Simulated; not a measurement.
# Ce2O2I2, PBE: a self-consistent calculation at fixed positions

Program: an electronic-structure code (development build), plane waves with its own PAW datasets. The cell is a known structure type with other elements put in, then strained and with its atoms displaced. It was generated, and needn't be a real material.

## Input

Lengths are in Å, energies in eV and positions fractional. Keys for the starting density, mixing and convergence are left out.

```yaml
crystal:
  lattice:
    - [4.030776, 0.081174, 0.144185]
    - [0.081174, 3.825668, 0.054594]
    - [0.323305, 0.122415, 9.043037]
  atoms:
    - { symbol: Ce, position: [0.985752, 0.503761, 0.131882] }
    - { symbol: Ce, position: [0.520517, 0.973125, 0.857205] }
    - { symbol: O, position: [0.993222, 0.025386, 0.994853] }
    - { symbol: O, position: [0.532631, 0.510684, 0.999901] }
    - { symbol: I, position: [0.987597, 0.531054, 0.674138] }
    - { symbol: I, position: [0.508664, 0.975913, 0.312437] }
kpoints:
  mp_grid: { grid: [5, 5, 2], shift: [0.0, 0.5, 0.5] }
magnetization:
  spin_polarized: false
scf:
  occupations: { method: fermi_dirac }
  lower_state_search: "off"
hamiltonian:
  pseudopotentials: { kind: paw }
  xc: pbe
basis:
  ecutwfc: 420
```

## Result

- Free energy: -29321.5358 eV per cell, -4886.9226 eV per atom (its zero depends on the PAW datasets)
- Energy extrapolated to zero smearing: -29321.2900 eV per cell
- Valence electrons: 70
- k-points at the start of the run: 25
- Spin: not polarised

Electrons near each atom are the smooth valence density's integral over a sphere (radii in Å: Ce 1.40, O 0.95, I 1.40). The spheres may overlap, only waves up to 11 Å⁻¹ are summed, and the values aren't ionic charges.

| Atom | Electrons |
|---|---|
| Ce 1 | 9.53 |
| Ce 2 | 9.52 |
| O 3 | 5.73 |
| O 4 | 5.75 |
| I 5 | 15.22 |
| I 6 | 15.22 |

Long-wave Fourier components of the smooth valence density, as its integral over the cell times exp(-iG·r), in electrons:

| h k l | d, Å | Re | Im |
|---|---|---|---|
| 0 0 1 | 9.023 | 12.1 | 0.10 |
| 0 0 2 | 4.512 | -8.61 | -1.25 |
| 1 0 0 | 4.021 | 0.11 | 4.46 |
| 0 1 0 | 3.822 | -0.04 | 4.98 |
| 1 0 1 | 3.773 | -0.92 | 13.9 |
| 1 0 -1 | 3.580 | -0.01 | -10.8 |
| 0 1 1 | 3.552 | -0.61 | -13.0 |
| 0 1 -1 | 3.488 | 1.44 | 10.2 |
| 1 0 2 | 3.113 | 2.17 | -25.2 |
| 0 0 3 | 3.008 | 20.4 | 2.08 |
| 0 1 2 | 2.954 | -2.03 | 21.3 |
| 1 0 -2 | 2.902 | 1.87 | 23.3 |
| 0 1 -2 | 2.880 | -1.86 | -26.1 |
| 1 1 0 | 2.827 | -18.8 | -1.94 |

This state isn't known to be the ground state.
